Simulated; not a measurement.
# Be6O6, r2SCAN: a self-consistent calculation at fixed positions

Program: an electronic-structure code (development build), plane waves with its own PAW datasets. The cell is a slab in vacuum. It was generated, and needn't be a real material.

## Input

Lengths are in Å, energies in eV and positions fractional. Keys for the starting density, mixing and convergence are left out.

```yaml
crystal:
  lattice:
    - [4.341131, 0.0, 0.0]
    - [-0.013813, 2.701747, 0.0]
    - [0.0, 0.0, 19.617309]
  atoms:
    - { symbol: Be, position: [0.053026, 0.002852, 0.088758] }
    - { symbol: Be, position: [0.07752, 0.537684, 0.194114] }
    - { symbol: Be, position: [0.025071, 0.936373, 0.318652] }
    - { symbol: Be, position: [0.479029, 0.540251, 0.044472] }
    - { symbol: Be, position: [0.541414, 0.905849, 0.155951] }
    - { symbol: Be, position: [0.476086, 0.47977, 0.274307] }
    - { symbol: O, position: [0.39968, 0.983437, 0.078282] }
    - { symbol: O, position: [0.374657, 0.489708, 0.19772] }
    - { symbol: O, position: [0.396397, 0.961529, 0.322401] }
    - { symbol: O, position: [0.844533, 0.48182, 0.042318] }
    - { symbol: O, position: [0.881587, 0.988299, 0.157829] }
    - { symbol: O, position: [0.846221, 0.486575, 0.279262] }
kpoints:
  mp_grid: { grid: [4, 7, 1], shift: [0.0, 0.5, 0.0] }
magnetization:
  spin_polarized: false
scf:
  occupations: { method: fermi_dirac }
  lower_state_search: "off"
hamiltonian:
  pseudopotentials: { kind: paw }
  xc: r2scan
basis:
  ecutwfc: 500
```

## Result

- Free energy: -3983.6896 eV per cell, -331.9741 eV per atom (its zero depends on the PAW datasets)
- Energy extrapolated to zero smearing: -3983.6896 eV per cell
- Valence electrons: 48
- k-points at the start of the run: 15
- Spin: not polarised

Electrons near each atom are the smooth valence density's integral over a sphere (radii in Å: Be 1.31, O 0.95). The spheres may overlap, only waves up to 11 Å⁻¹ are summed, and the values aren't ionic charges.

| Atom | Electrons |
|---|---|
| Be 1 | 4.41 |
| Be 2 | 5.14 |
| Be 3 | 3.22 |
| Be 4 | 4.63 |
| Be 5 | 4.72 |
| Be 6 | 4.65 |
| O 7 | 6.08 |
| O 8 | 6.13 |
| O 9 | 5.83 |
| O 10 | 5.77 |
| O 11 | 6.01 |
| O 12 | 5.86 |

Long-wave Fourier components of the smooth valence density, as its integral over the cell times exp(-iG·r), in electrons:

| h k l | d, Å | Re | Im |
|---|---|---|---|
| 0 0 1 | 19.617 | 16.6 | -34.9 |
| 0 0 2 | 9.809 | -10.3 | -13.4 |
| 0 0 3 | 6.539 | 3.06 | -1.91 |
| 0 0 4 | 4.904 | 0.96 | -11.5 |
| 1 0 0 | 4.341 | -2.42 | 1.53 |
| 1 0 1 | 4.239 | 0.97 | 5.14 |
| 1 0 -1 | 4.239 | 1.29 | 0.57 |
| 1 0 2 | 3.970 | 2.65 | 0.58 |
| 1 0 -2 | 3.970 | -0.31 | 3.22 |
| 0 0 5 | 3.924 | -5.55 | -3.12 |
| 1 0 3 | 3.617 | -1.85 | 2.48 |
| 1 0 -3 | 3.617 | -1.32 | 0.39 |
| 0 0 6 | 3.270 | 4.05 | -2.24 |
| 1 0 4 | 3.251 | 3.55 | 6.04 |

This state isn't known to be the ground state.
